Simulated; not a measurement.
# S4Zn2O2, PBE: a self-consistent calculation at fixed positions

Program: an electronic-structure code (development build), plane waves with its own PAW datasets. The cell is a known structure type with other elements put in, then strained and with its atoms displaced. It was generated, and needn't be a real material.

## Input

Lengths are in Å, energies in eV and positions fractional. Keys for the starting density, mixing and convergence are left out.

```yaml
crystal:
  lattice:
    - [3.664258, 0.008194, -0.008509]
    - [1.818836, -5.993433, -0.058323]
    - [0.013138, -0.051464, -5.694317]
  atoms:
    - { symbol: S, position: [0.406225, 0.204663, 0.798202] }
    - { symbol: S, position: [0.559243, 0.804641, 0.239498] }
    - { symbol: Zn, position: [0.072634, 0.794119, 0.735363] }
    - { symbol: Zn, position: [0.864697, 0.20126, 0.213657] }
    - { symbol: S, position: [0.698133, 0.590758, 0.758348] }
    - { symbol: S, position: [0.308235, 0.394246, 0.242867] }
    - { symbol: O, position: [0.013482, 0.022014, 0.99705] }
    - { symbol: O, position: [0.016777, 0.008017, 0.469734] }
kpoints:
  mp_grid: { grid: [5, 3, 3], shift: [0.5, 0.5, 0.0] }
magnetization:
  spin_polarized: false
scf:
  occupations: { method: fermi_dirac }
  lower_state_search: "off"
hamiltonian:
  pseudopotentials: { kind: paw }
  xc: pbe
basis:
  ecutwfc: 420
```

## Result

- Free energy: -11372.6884 eV per cell, -1421.5860 eV per atom (its zero depends on the PAW datasets)
- Energy extrapolated to zero smearing: -11372.5904 eV per cell
- Valence electrons: 60
- k-points at the start of the run: 23
- Spin: not polarised

Electrons near each atom are the smooth valence density's integral over a sphere (radii in Å: S 1.32, Zn 1.40, O 0.95). The spheres may overlap, only waves up to 11 Å⁻¹ are summed, and the values aren't ionic charges.

| Atom | Electrons |
|---|---|
| S 1 | 4.80 |
| S 2 | 4.75 |
| Zn 3 | 11.76 |
| Zn 4 | 12.94 |
| S 5 | 5.28 |
| S 6 | 5.32 |
| O 7 | 5.62 |
| O 8 | 5.51 |

Long-wave Fourier components of the smooth valence density, as its integral over the cell times exp(-iG·r), in electrons:

| h k l | d, Å | Re | Im |
|---|---|---|---|
| 0 1 0 | 5.997 | 12.3 | -1.41 |
| 0 0 1 | 5.694 | 3.63 | -0.92 |
| 0 1 1 | 4.167 | -15.3 | -5.76 |
| 0 1 -1 | 4.092 | 16.3 | -2.64 |
| 1 0 0 | 3.509 | 15.9 | 1.40 |
| 1 1 0 | 3.500 | 17.5 | 0.89 |
| 0 2 0 | 2.998 | -7.76 | -1.69 |
| 1 1 1 | 2.995 | -7.51 | -4.00 |
| 1 0 -1 | 2.988 | -7.40 | -0.32 |
| 1 0 1 | 2.986 | 6.93 | 3.33 |
| 1 1 -1 | 2.969 | 8.50 | 1.46 |
| 0 0 2 | 2.847 | -15.9 | -2.37 |
| 1 -1 0 | 2.707 | 6.78 | -1.14 |
| 1 2 0 | 2.695 | 7.77 | -3.05 |

This state isn't known to be the ground state.
